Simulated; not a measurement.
# O8Mo2Hg2, PBE: a self-consistent calculation at fixed positions

Program: an electronic-structure code (development build), plane waves with its own PAW datasets. The cell matches entry 2107005 of the Crystallography Open Database, at 0.995 times its volume per atom.

## Input

Lengths are in Å, energies in eV and positions fractional. Keys for the starting density, mixing and convergence are left out.

```yaml
crystal:
  lattice:
    - [0.0, 6.044332, 0.0]
    - [5.631061, -3.022166, 0.0]
    - [1.949779, 0.0, -4.761147]
  atoms:
    - { symbol: O, position: [0.1888, 0.1964, 0.968] }
    - { symbol: O, position: [0.9924, 0.8036, 0.532] }
    - { symbol: O, position: [0.8112, 0.8036, 0.032] }
    - { symbol: O, position: [0.0076, 0.1964, 0.468] }
    - { symbol: O, position: [0.4782, 0.2282, 0.5312] }
    - { symbol: O, position: [0.25, 0.7718, 0.9688] }
    - { symbol: O, position: [0.5218, 0.7718, 0.4688] }
    - { symbol: O, position: [0.75, 0.2282, 0.0312] }
    - { symbol: Mo, position: [0.18801, 1.0, 0.75] }
    - { symbol: Mo, position: [0.81199, 0.0, 0.25] }
    - { symbol: Hg, position: [0.5, 0.5, 0.0] }
    - { symbol: Hg, position: [0.0, 0.5, 0.5] }
kpoints:
  mp_grid: { grid: [4, 4, 4], shift: [0.0, 0.0, 0.5] }
magnetization:
  spin_polarized: false
scf:
  occupations: { method: fermi_dirac }
  lower_state_search: "off"
hamiltonian:
  pseudopotentials: { kind: paw }
  xc: pbe
basis:
  ecutwfc: 420
```

## Result

- Free energy: -42075.7291 eV per cell, -3506.3108 eV per atom (its zero depends on the PAW datasets)
- Energy extrapolated to zero smearing: -42075.7291 eV per cell
- Valence electrons: 116
- k-points at the start of the run: 20
- Spin: not polarised

Electrons near each atom are the smooth valence density's integral over a sphere (radii in Å: O 0.95, Mo 1.40, Hg 1.40). The spheres may overlap, only waves up to 11 Å⁻¹ are summed, and the values aren't ionic charges.

| Atom | Electrons |
|---|---|
| O 1 | 5.75 |
| O 2 | 5.75 |
| O 3 | 5.75 |
| O 4 | 5.75 |
| O 5 | 5.72 |
| O 6 | 5.72 |
| O 7 | 5.72 |
| O 8 | 5.72 |
| Mo 9 | 14.12 |
| Mo 10 | 14.12 |
| Hg 11 | 18.63 |
| Hg 12 | 18.63 |

Long-wave Fourier components of the smooth valence density, as its integral over the cell times exp(-iG·r), in electrons:

| h k l | d, Å | Re | Im |
|---|---|---|---|
| 1 0 0 | 5.229 | 12.5 | 0.00 |
| 1 -1 0 | 5.229 | 12.5 | 0.00 |
| 0 1 0 | 5.211 | -1.33 | 0.00 |
| 1 0 1 | 3.910 | -4.69 | 0.00 |
| 1 -1 -1 | 3.910 | 4.69 | 0.00 |
| 1 0 -1 | 3.228 | -41.4 | 0.00 |
| 1 -1 1 | 3.228 | 41.4 | 0.00 |
| 1 1 1 | 3.036 | 39.2 | 0.00 |
| 1 -2 -1 | 3.036 | -39.2 | 0.00 |
| 2 -1 0 | 3.022 | -30.8 | 0.00 |
| 1 1 0 | 3.012 | 7.91 | 0.00 |
| 1 -2 0 | 3.012 | 7.91 | 0.00 |
| 2 0 0 | 2.614 | 14.7 | 0.00 |
| 2 -2 0 | 2.614 | 14.7 | 0.00 |

This state isn't known to be the ground state.
